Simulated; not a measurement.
# H2SeBa2Si2Zn2, a composed functional: a self-consistent calculation at fixed positions

Program: an electronic-structure code (development build), plane waves with its own PAW datasets. The cell is a stack of two films. It was generated, and needn't be a real material.

## Input

Lengths are in Å, energies in eV and positions fractional. Keys for the starting density, mixing and convergence are left out.

```yaml
crystal:
  lattice:
    - [4.318205, -0.013255, -0.006812]
    - [2.170581, -3.775228, 0.06695]
    - [-0.02131, -0.25416, 13.48192]
  atoms:
    - { symbol: H, position: [0.507495, 0.353221, 0.186778] }
    - { symbol: H, position: [0.891337, 0.714938, 0.065465] }
    - { symbol: Se, position: [0.236119, 0.949077, 0.117613] }
    - { symbol: Ba, position: [0.129775, 0.870511, 0.536333] }
    - { symbol: Ba, position: [0.164234, 0.869903, 0.916047] }
    - { symbol: Si, position: [0.501041, 0.22316, 0.723008] }
    - { symbol: Si, position: [0.797617, 0.593066, 0.340564] }
    - { symbol: Zn, position: [0.568398, 0.201068, 0.348116] }
    - { symbol: Zn, position: [0.799981, 0.554783, 0.713066] }
kpoints:
  mp_grid: { grid: [5, 5, 2], shift: [0.0, 0.0, 0.0] }
magnetization:
  spin_polarized: false
scf:
  occupations: { method: gaussian, width: 0.2506 }
  lower_state_search: "off"
hamiltonian:
  pseudopotentials: { kind: paw }
  xc:
    exchange: { pbe: { weight: 1.0, kappa: 0.614, mu: 0.2549 } }
    correlation: pbe
basis:
  ecutwfc: 420
```

## Result

- Free energy: -25404.1466 eV per cell, -2822.6830 eV per atom (its zero depends on the PAW datasets)
- Energy extrapolated to zero smearing: -25404.0664 eV per cell
- Valence electrons: 70
- k-points at the start of the run: 26
- Spin: not polarised

Electrons near each atom are the smooth valence density's integral over a sphere (radii in Å: H 0.66, Se 1.40, Ba 1.40, Si 1.40, Zn 1.40). The spheres may overlap, only waves up to 11 Å⁻¹ are summed, and the values aren't ionic charges.

| Atom | Electrons |
|---|---|
| H 1 | 0.46 |
| H 2 | 0.50 |
| Se 3 | 14.75 |
| Ba 4 | 7.38 |
| Ba 5 | 7.42 |
| Si 6 | 3.23 |
| Si 7 | 3.05 |
| Zn 8 | 11.35 |
| Zn 9 | 11.34 |

Long-wave Fourier components of the smooth valence density, as its integral over the cell times exp(-iG·r), in electrons:

| h k l | d, Å | Re | Im |
|---|---|---|---|
| 0 0 1 | 13.475 | -0.33 | -2.66 |
| 0 0 2 | 6.737 | -5.82 | -5.50 |
| 0 0 3 | 4.492 | 6.46 | -14.7 |
| 0 1 0 | 3.767 | 10.7 | 4.50 |
| 1 1 0 | 3.756 | 8.12 | -8.71 |
| 1 0 0 | 3.736 | -0.23 | -4.88 |
| 0 1 1 | 3.663 | 1.08 | -7.13 |
| 1 1 1 | 3.633 | 9.71 | -17.6 |
| 1 0 -1 | 3.620 | 13.6 | -22.9 |
| 1 1 -1 | 3.604 | -1.76 | -6.00 |
| 0 1 -1 | 3.593 | 16.8 | 21.4 |
| 1 0 1 | 3.581 | -4.96 | -4.63 |
| 0 0 4 | 3.369 | -12.6 | -0.61 |
| 0 1 2 | 3.341 | 22.6 | 2.46 |

This state isn't known to be the ground state.
